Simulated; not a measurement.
# Ti2O4, a composed functional: a self-consistent calculation at fixed positions

Program: an electronic-structure code (development build), plane waves with its own PAW datasets. The cell is strained, with displaced atoms. It was generated, and needn't be a real material.

## Input

Lengths are in Å, energies in eV and positions fractional. Keys for the starting density, mixing and convergence are left out.

```yaml
crystal:
  lattice:
    - [-1.85008684, 1.86283473, 4.64964498]
    - [1.90582538, -1.86964417, 4.67450632]
    - [1.82717714, 1.84673447, -4.65235157]
  atoms:
    - { symbol: Ti, position: [0.00930119, 0.00492653, 0.02050041] }
    - { symbol: Ti, position: [0.75556025, 0.24611661, 0.50339862] }
    - { symbol: O, position: [0.17141101, 0.1856344, 0.99003782] }
    - { symbol: O, position: [0.92283254, 0.42501627, 0.50324002] }
    - { symbol: O, position: [0.57589502, 0.06624267, 0.50095768] }
    - { symbol: O, position: [0.84524527, 0.84805399, 0.0392247] }
kpoints:
  mp_grid: { grid: [3, 3, 4], shift: [0, 0, 0] }
magnetization:
  spin_polarized: false
scf:
  occupations: { method: fermi_dirac }
hamiltonian:
  pseudopotentials: { kind: paw }
  xc: { preset: r2scan0, exx: 0.307 }
basis:
  ecutwfc: 500
```

## Result

The hybrid ran on the mesh above. Its free energy and density were then corrected to a 5×5×7 mesh, by adding the change that an r2SCAN run showed between the two meshes.

- Free energy: -7281.4240 eV per cell, -1213.5707 eV per atom (its zero depends on the PAW datasets)
- Valence electrons: 48
- k-points at the start of the run: 19
- Spin: not polarised

Electrons near each atom are the smooth valence density's integral over a sphere (radii in Å: Ti 1.40, O 0.95). The spheres may overlap, only waves up to 11 Å⁻¹ are summed, and the values aren't ionic charges.

| Atom | Electrons |
|---|---|
| Ti 1 | 13.36 |
| Ti 2 | 13.62 |
| O 3 | 6.00 |
| O 4 | 6.09 |
| O 5 | 6.04 |
| O 6 | 6.12 |

Long-wave Fourier components of the smooth valence density, as its integral over the cell times exp(-iG·r), in electrons:

| h k l | d, Å | Re | Im |
|---|---|---|---|
| 1 1 -1 | 4.662 | -0.27 | 0.99 |
| 0 1 0 | 3.479 | 13.0 | -12.9 |
| 1 0 -1 | 3.451 | 11.5 | -11.8 |
| 0 1 -1 | 3.448 | 10.7 | 12.8 |
| 1 0 0 | 3.445 | 13.2 | 11.6 |
| 1 -1 0 | 2.647 | -0.01 | 0.85 |
| 0 0 1 | 2.615 | -0.19 | -1.35 |
| 1 2 -1 | 2.402 | -1.37 | -0.39 |
| 1 2 -2 | 2.384 | -1.87 | 3.14 |
| 2 1 -1 | 2.381 | -2.32 | 2.60 |
| 2 1 -2 | 2.374 | -1.14 | -0.96 |
| 2 2 -2 | 2.331 | 7.29 | 0.59 |
| 0 2 -1 | 2.312 | 1.89 | 1.05 |
| 2 0 -1 | 2.293 | 2.69 | -0.25 |

This state isn't known to be the ground state.
